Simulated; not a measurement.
# LiAl2O6ClRh6Sn3, PBE: a self-consistent calculation at fixed positions

Program: an electronic-structure code (development build), plane waves with its own PAW datasets. The cell is a stack of two films. It was generated, and needn't be a real material.

## Input

Lengths are in Å, energies in eV and positions fractional. Keys for the starting density, mixing and convergence are left out.

```yaml
crystal:
  lattice:
    - [6.909298, 0.103252, 0.030378]
    - [-0.0641, -4.186174, 0.039052]
    - [0.045705, -0.094645, 10.475617]
  atoms:
    - { symbol: Li, position: [0.236288, 0.567165, 0.252477] }
    - { symbol: Al, position: [0.226251, 0.070488, 0.414742] }
    - { symbol: Al, position: [0.23548, 0.066837, 0.084015] }
    - { symbol: O, position: [0.361953, 0.189534, 0.244657] }
    - { symbol: O, position: [0.365235, 0.756565, 0.422663] }
    - { symbol: O, position: [0.370746, 0.742491, 0.076161] }
    - { symbol: O, position: [0.094164, 0.407899, 0.430295] }
    - { symbol: O, position: [0.098401, 0.406035, 0.06339] }
    - { symbol: O, position: [0.10299, 0.931418, 0.2571] }
    - { symbol: Cl, position: [0.74189, 0.579902, 0.253387] }
    - { symbol: Rh, position: [0.781296, 0.887553, 0.75569] }
    - { symbol: Rh, position: [0.266305, 0.896082, 0.602912] }
    - { symbol: Rh, position: [0.265325, 0.387715, 0.914749] }
    - { symbol: Sn, position: [0.528444, 0.907676, 0.908982] }
    - { symbol: Sn, position: [0.161428, 0.876092, 0.797233] }
    - { symbol: Sn, position: [0.655798, 0.874647, 0.571802] }
    - { symbol: Rh, position: [0.860464, 0.386151, 0.912326] }
    - { symbol: Rh, position: [0.987754, 0.386807, 0.640002] }
    - { symbol: Rh, position: [0.479127, 0.363383, 0.728517] }
kpoints:
  mp_grid: { grid: [3, 4, 2], shift: [0.0, 0.0, 0.5] }
magnetization:
  spin_polarized: false
scf:
  occupations: { method: fermi_dirac }
  lower_state_search: "off"
hamiltonian:
  pseudopotentials: { kind: paw }
  xc: pbe
basis:
  ecutwfc: 420
```

## Result

- Free energy: -62241.4947 eV per cell, -3275.8681 eV per atom (its zero depends on the PAW datasets)
- Energy extrapolated to zero smearing: -62241.2408 eV per cell
- Valence electrons: 196
- k-points at the start of the run: 12
- Spin: not polarised

Electrons near each atom are the smooth valence density's integral over a sphere (radii in Å: Li 1.40, Al 1.40, O 0.95, Cl 1.28, Rh 1.40, Sn 1.40). The spheres may overlap, only waves up to 11 Å⁻¹ are summed, and the values aren't ionic charges.

| Atom | Electrons |
|---|---|
| Li 1 | 4.06 |
| Al 2 | 4.56 |
| Al 3 | 4.22 |
| O 4 | 5.52 |
| O 5 | 5.67 |
| O 6 | 5.71 |
| O 7 | 5.57 |
| O 8 | 5.70 |
| O 9 | 5.51 |
| Cl 10 | 5.96 |
| Rh 11 | 16.85 |
| Rh 12 | 16.83 |
| Rh 13 | 16.93 |
| Sn 14 | 12.52 |
| Sn 15 | 12.95 |
| Sn 16 | 12.56 |
| Rh 17 | 15.93 |
| Rh 18 | 15.95 |
| Rh 19 | 16.24 |

Long-wave Fourier components of the smooth valence density, as its integral over the cell times exp(-iG·r), in electrons:

| h k l | d, Å | Re | Im |
|---|---|---|---|
| 0 0 1 | 10.474 | 5.79 | 62.9 |
| 1 0 0 | 6.907 | 0.41 | -25.9 |
| 1 0 1 | 5.790 | -13.2 | -2.43 |
| 1 0 -1 | 5.742 | 9.35 | 0.22 |
| 0 0 2 | 5.237 | -15.7 | 3.22 |
| 1 0 2 | 4.192 | -1.19 | -11.1 |
| 0 1 0 | 4.184 | -1.30 | 4.96 |
| 1 0 -2 | 4.155 | 0.12 | -6.83 |
| 0 1 1 | 3.911 | -13.1 | -7.21 |
| 0 1 -1 | 3.861 | -16.3 | -20.0 |
| 1 -1 0 | 3.628 | -13.9 | 14.6 |
| 1 1 0 | 3.531 | -20.7 | -13.8 |
| 0 0 3 | 3.491 | 7.54 | 25.4 |
| 2 0 0 | 3.453 | -16.9 | 5.89 |

This state isn't known to be the ground state.
